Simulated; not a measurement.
# SBeO4NBiCa3, r2SCAN: a self-consistent calculation at fixed positions

Program: an electronic-structure code (development build), plane waves with its own PAW datasets. The cell is a stack of two films. It was generated, and needn't be a real material.

## Input

Lengths are in Å, energies in eV and positions fractional. Keys for the starting density, mixing and convergence are left out.

```yaml
crystal:
  lattice:
    - [4.855651, -0.002599, 0.005849]
    - [-0.002599, 4.835989, 0.014446]
    - [0.011902, 0.029398, 9.775036]
  atoms:
    - { symbol: S, position: [0.450356, 0.400302, 0.202105] }
    - { symbol: Be, position: [0.969718, 0.409188, 0.039366] }
    - { symbol: O, position: [0.679163, 0.283931, 0.124001] }
    - { symbol: O, position: [0.578618, 0.637442, 0.292285] }
    - { symbol: O, position: [0.22137, 0.523189, 0.119251] }
    - { symbol: O, position: [0.353164, 0.160877, 0.296665] }
    - { symbol: "N", position: [0.925074, 0.069387, 0.805366] }
    - { symbol: Bi, position: [0.41864, 0.56618, 0.520916] }
    - { symbol: Ca, position: [0.921891, 0.547619, 0.801817] }
    - { symbol: Ca, position: [0.922029, 0.06618, 0.523167] }
    - { symbol: Ca, position: [0.418704, 0.060578, 0.791163] }
kpoints:
  mp_grid: { grid: [4, 4, 2], shift: [0.0, 0.5, 0.0] }
magnetization:
  spin_polarized: false
scf:
  occupations: { method: fermi_dirac, width: 0.0249 }
  lower_state_search: "off"
hamiltonian:
  pseudopotentials: { kind: paw }
  xc: r2scan
basis:
  ecutwfc: 500
```

## Result

- Free energy: -21533.5730 eV per cell, -1957.5975 eV per atom (its zero depends on the PAW datasets)
- Energy extrapolated to zero smearing: -21533.5693 eV per cell
- Valence electrons: 82
- k-points at the start of the run: 16
- Spin: not polarised

Electrons near each atom are the smooth valence density's integral over a sphere (radii in Å: S 1.32, Be 1.31, O 0.95, N 1.02, Bi 1.40, Ca 1.40). The spheres may overlap, only waves up to 11 Å⁻¹ are summed, and the values aren't ionic charges.

| Atom | Electrons |
|---|---|
| S 1 | 9.34 |
| Be 2 | 2.74 |
| O 3 | 6.01 |
| O 4 | 5.80 |
| O 5 | 6.01 |
| O 6 | 5.81 |
| N 7 | 4.67 |
| Bi 8 | 12.89 |
| Ca 9 | 8.61 |
| Ca 10 | 8.30 |
| Ca 11 | 8.47 |

Long-wave Fourier components of the smooth valence density, as its integral over the cell times exp(-iG·r), in electrons:

| h k l | d, Å | Re | Im |
|---|---|---|---|
| 0 0 1 | 9.775 | -7.62 | 0.64 |
| 0 0 2 | 4.887 | -9.04 | -1.79 |
| 1 0 0 | 4.856 | -11.3 | -3.34 |
| 0 1 0 | 4.836 | -10.9 | -8.73 |
| 1 0 1 | 4.353 | 1.80 | 17.9 |
| 0 1 1 | 4.345 | -5.20 | 5.07 |
| 1 0 -1 | 4.345 | 10.5 | -12.1 |
| 0 1 -1 | 4.324 | 1.53 | -17.2 |
| 1 0 2 | 3.449 | 2.55 | 1.44 |
| 0 1 2 | 3.448 | -7.37 | 13.4 |
| 1 0 -2 | 3.441 | 5.61 | -3.11 |
| 1 -1 0 | 3.428 | 6.08 | 4.07 |
| 0 1 -2 | 3.427 | -0.94 | -4.86 |
| 1 1 0 | 3.425 | 8.53 | 2.86 |

This state isn't known to be the ground state.
